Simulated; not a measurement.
# NaF11Zr2Pd, PBE: a self-consistent calculation at fixed positions

Program: an electronic-structure code (development build), plane waves with its own PAW datasets. The cell is strained, with displaced atoms. It was generated, and needn't be a real material.

## Input

Lengths are in Å, energies in eV and positions fractional. Keys for the starting density, mixing and convergence are left out.

```yaml
crystal:
  lattice:
    - [5.694536, -2.009607, 4.91096]
    - [-0.726572, 5.756405, -0.090865]
    - [-2.194985, -2.105609, 4.914562]
  atoms:
    - { symbol: Na, position: [0.991657, 0.97929, 0.984263] }
    - { symbol: F, position: [0.342956, 0.760897, 0.268592] }
    - { symbol: F, position: [0.650418, 0.277384, 0.762169] }
    - { symbol: F, position: [0.493604, 0.496603, 0.512819] }
    - { symbol: F, position: [0.703774, 0.206033, 0.22128] }
    - { symbol: F, position: [0.3132, 0.785798, 0.773574] }
    - { symbol: Zr, position: [0.248306, 0.511636, 0.510574] }
    - { symbol: Zr, position: [0.765663, 0.509317, 0.51497] }
    - { symbol: Pd, position: [0.495503, 0.015174, 0.982685] }
    - { symbol: F, position: [0.011802, 0.3396, 0.3446] }
    - { symbol: F, position: [0.00099, 0.67264, 0.632472] }
    - { symbol: F, position: [0.303687, 0.217297, 0.206303] }
    - { symbol: F, position: [0.700925, 0.798964, 0.816651] }
    - { symbol: F, position: [0.116882, 0.277348, 0.720726] }
    - { symbol: F, position: [0.889276, 0.707516, 0.252012] }
kpoints:
  mp_grid: { grid: [3, 4, 4], shift: [0.0, 0.0, 0.5] }
magnetization:
  spin_polarized: false
scf:
  occupations: { method: fermi_dirac }
  lower_state_search: "off"
hamiltonian:
  pseudopotentials: { kind: paw }
  xc: pbe
basis:
  ecutwfc: 420
```

## Result

- Free energy: -25732.8645 eV per cell, -1715.5243 eV per atom (its zero depends on the PAW datasets)
- Energy extrapolated to zero smearing: -25732.7486 eV per cell
- Valence electrons: 128
- k-points at the start of the run: 24
- Spin: not polarised

Electrons near each atom are the smooth valence density's integral over a sphere (radii in Å: Na 1.40, F 0.96, Zr 1.40, Pd 1.40). The spheres may overlap, only waves up to 11 Å⁻¹ are summed, and the values aren't ionic charges.

| Atom | Electrons |
|---|---|
| Na 1 | 8.28 |
| F 2 | 6.69 |
| F 3 | 6.74 |
| F 4 | 6.82 |
| F 5 | 6.72 |
| F 6 | 6.83 |
| Zr 7 | 10.84 |
| Zr 8 | 10.47 |
| Pd 9 | 17.14 |
| F 10 | 6.76 |
| F 11 | 6.81 |
| F 12 | 6.74 |
| F 13 | 6.73 |
| F 14 | 6.76 |
| F 15 | 6.73 |

Long-wave Fourier components of the smooth valence density, as its integral over the cell times exp(-iG·r), in electrons:

| h k l | d, Å | Re | Im |
|---|---|---|---|
| 1 0 0 | 7.005 | -6.42 | -0.94 |
| 0 1 0 | 5.274 | -4.82 | 0.67 |
| 0 0 1 | 5.263 | -4.29 | 3.22 |
| 1 -1 0 | 4.909 | -13.8 | -2.69 |
| 1 0 1 | 4.880 | -14.7 | 0.79 |
| 1 -1 1 | 4.635 | -9.10 | -1.45 |
| 0 1 -1 | 4.246 | 55.7 | -1.97 |
| 1 0 -1 | 3.754 | -8.85 | 5.79 |
| 1 1 0 | 3.748 | -8.70 | 2.37 |
| 2 -1 1 | 3.572 | 1.89 | 7.28 |
| 2 0 0 | 3.502 | 3.05 | 3.20 |
| 2 -1 0 | 3.374 | 39.0 | 1.30 |
| 0 1 1 | 3.359 | 36.1 | -0.87 |
| 2 0 1 | 3.359 | 35.1 | 1.75 |

This state isn't known to be the ground state.
